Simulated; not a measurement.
# Zn2P2Ca, r2SCAN: a self-consistent calculation at fixed positions

Program: an electronic-structure code (development build), plane waves with its own PAW datasets. The cell matches entry 7221217 of the Crystallography Open Database, at 0.961 times its volume per atom.

## Input

Lengths are in Å, energies in eV and positions fractional. Keys for the starting density, mixing and convergence are left out.

```yaml
crystal:
  lattice:
    - [3.98510887, 0.0, 0.0]
    - [-1.99255443, 3.45120494, 0.0]
    - [0.0, 0.0, 6.74645969]
  atoms:
    - { symbol: Zn, position: [0.3333, 0.6667, 0.6318] }
    - { symbol: Zn, position: [0.6667, 0.3333, 0.3682] }
    - { symbol: P, position: [0.3333, 0.6667, 0.2606] }
    - { symbol: P, position: [0.6667, 0.3333, 0.7394] }
    - { symbol: Ca, position: [0.0, 0.0, 0.0] }
kpoints:
  mp_grid: { grid: [5, 5, 3], shift: [0.0, 0.0, 0.5] }
magnetization:
  spin_polarized: false
scf:
  occupations: { method: fermi_dirac }
  lower_state_search: "off"
hamiltonian:
  pseudopotentials: { kind: paw }
  xc: r2scan
basis:
  ecutwfc: 500
```

## Result

- Free energy: -9995.5329 eV per cell, -1999.1066 eV per atom (its zero depends on the PAW datasets)
- Energy extrapolated to zero smearing: -9995.5328 eV per cell
- Valence electrons: 44
- k-points at the start of the run: 24
- Spin: not polarised

Electrons near each atom are the smooth valence density's integral over a sphere (radii in Å: Zn 1.40, P 1.39, Ca 1.40). The spheres may overlap, only waves up to 11 Å⁻¹ are summed, and the values aren't ionic charges.

| Atom | Electrons |
|---|---|
| Zn 1 | 11.40 |
| Zn 2 | 11.40 |
| P 3 | 4.73 |
| P 4 | 4.73 |
| Ca 5 | 8.47 |

Long-wave Fourier components of the smooth valence density, as its integral over the cell times exp(-iG·r), in electrons:

| h k l | d, Å | Re | Im |
|---|---|---|---|
| 0 0 1 | 6.747 | -6.83 | 0.00 |
| 1 -1 0 | 3.451 | -5.23 | 0.00 |
| 1 0 0 | 3.451 | -5.22 | 0.00 |
| 0 1 0 | 3.451 | -5.22 | 0.00 |
| 1 -1 1 | 3.072 | 4.06 | 0.00 |
| 1 -1 -1 | 3.072 | 19.1 | 0.00 |
| 0 1 1 | 3.072 | 4.04 | 0.00 |
| 0 1 -1 | 3.072 | 19.1 | 0.00 |
| 1 0 1 | 3.072 | 19.1 | 0.00 |
| 1 0 -1 | 3.072 | 4.04 | 0.00 |
| 1 -1 2 | 2.412 | 18.7 | 0.00 |
| 1 -1 -2 | 2.412 | -6.39 | 0.00 |
| 0 1 2 | 2.412 | 18.7 | 0.00 |
| 0 1 -2 | 2.412 | -6.40 | 0.00 |

This state isn't known to be the ground state.
